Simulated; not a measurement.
# Bi2O2Cl2, a composed functional: a self-consistent calculation at fixed positions

Program: an electronic-structure code (development build), plane waves with its own PAW datasets. The cell matches entry 9011782 of the Crystallography Open Database, at 1.022 times its volume per atom.

## Input

Lengths are in Å, energies in eV and positions fractional. Keys for the starting density, mixing and convergence are left out.

```yaml
crystal:
  lattice:
    - [3.91795659, 0.0, 0.0]
    - [0.0, 3.91795659, 0.0]
    - [0.0, 0.0, 7.42296659]
  atoms:
    - { symbol: Bi, position: [0.0, 0.5, 0.171] }
    - { symbol: Bi, position: [0.5, 0.0, 0.829] }
    - { symbol: O, position: [0.0, 0.0, 0.0] }
    - { symbol: O, position: [0.5, 0.5, 0.0] }
    - { symbol: Cl, position: [0.0, 0.5, 0.65] }
    - { symbol: Cl, position: [0.5, 0.0, 0.35] }
kpoints:
  mp_grid: { grid: [5, 5, 3], shift: [0.5, 0.5, 0.5] }
magnetization:
  spin_polarized: false
scf:
  occupations: { method: fermi_dirac }
  lower_state_search: "off"
hamiltonian:
  pseudopotentials: { kind: paw }
  xc: { exchange: r2scan, correlation: pbesol }
basis:
  ecutwfc: 500
```

## Result

- Free energy: -28168.2108 eV per cell, -4694.7018 eV per atom (its zero depends on the PAW datasets)
- Energy extrapolated to zero smearing: -28168.2108 eV per cell
- Valence electrons: 56
- k-points at the start of the run: 12
- Spin: not polarised

Electrons near each atom are the smooth valence density's integral over a sphere (radii in Å: Bi 1.40, O 0.95, Cl 1.28). The spheres may overlap, only waves up to 11 Å⁻¹ are summed, and the values aren't ionic charges.

| Atom | Electrons |
|---|---|
| Bi 1 | 12.52 |
| Bi 2 | 12.52 |
| O 3 | 5.71 |
| O 4 | 5.71 |
| Cl 5 | 6.25 |
| Cl 6 | 6.25 |

Long-wave Fourier components of the smooth valence density, as its integral over the cell times exp(-iG·r), in electrons:

| h k l | d, Å | Re | Im |
|---|---|---|---|
| 0 0 1 | 7.423 | 16.5 | 0.00 |
| 0 0 2 | 3.712 | -3.06 | 0.00 |
| 0 1 1 | 3.465 | 0.00 | 8.83 |
| 0 1 -1 | 3.465 | 0.00 | -8.83 |
| 1 0 1 | 3.465 | 0.00 | -8.83 |
| 1 0 -1 | 3.465 | 0.00 | 8.83 |
| 1 1 0 | 2.770 | -12.0 | 0.00 |
| 1 -1 0 | 2.770 | -12.0 | 0.00 |
| 0 1 2 | 2.695 | 0.00 | 17.2 |
| 0 1 -2 | 2.695 | 0.00 | -17.2 |
| 1 0 2 | 2.695 | 0.00 | -17.2 |
| 1 0 -2 | 2.695 | 0.00 | 17.2 |
| 1 1 1 | 2.595 | 5.11 | 0.00 |
| 1 1 -1 | 2.595 | 5.11 | 0.00 |

This state isn't known to be the ground state.
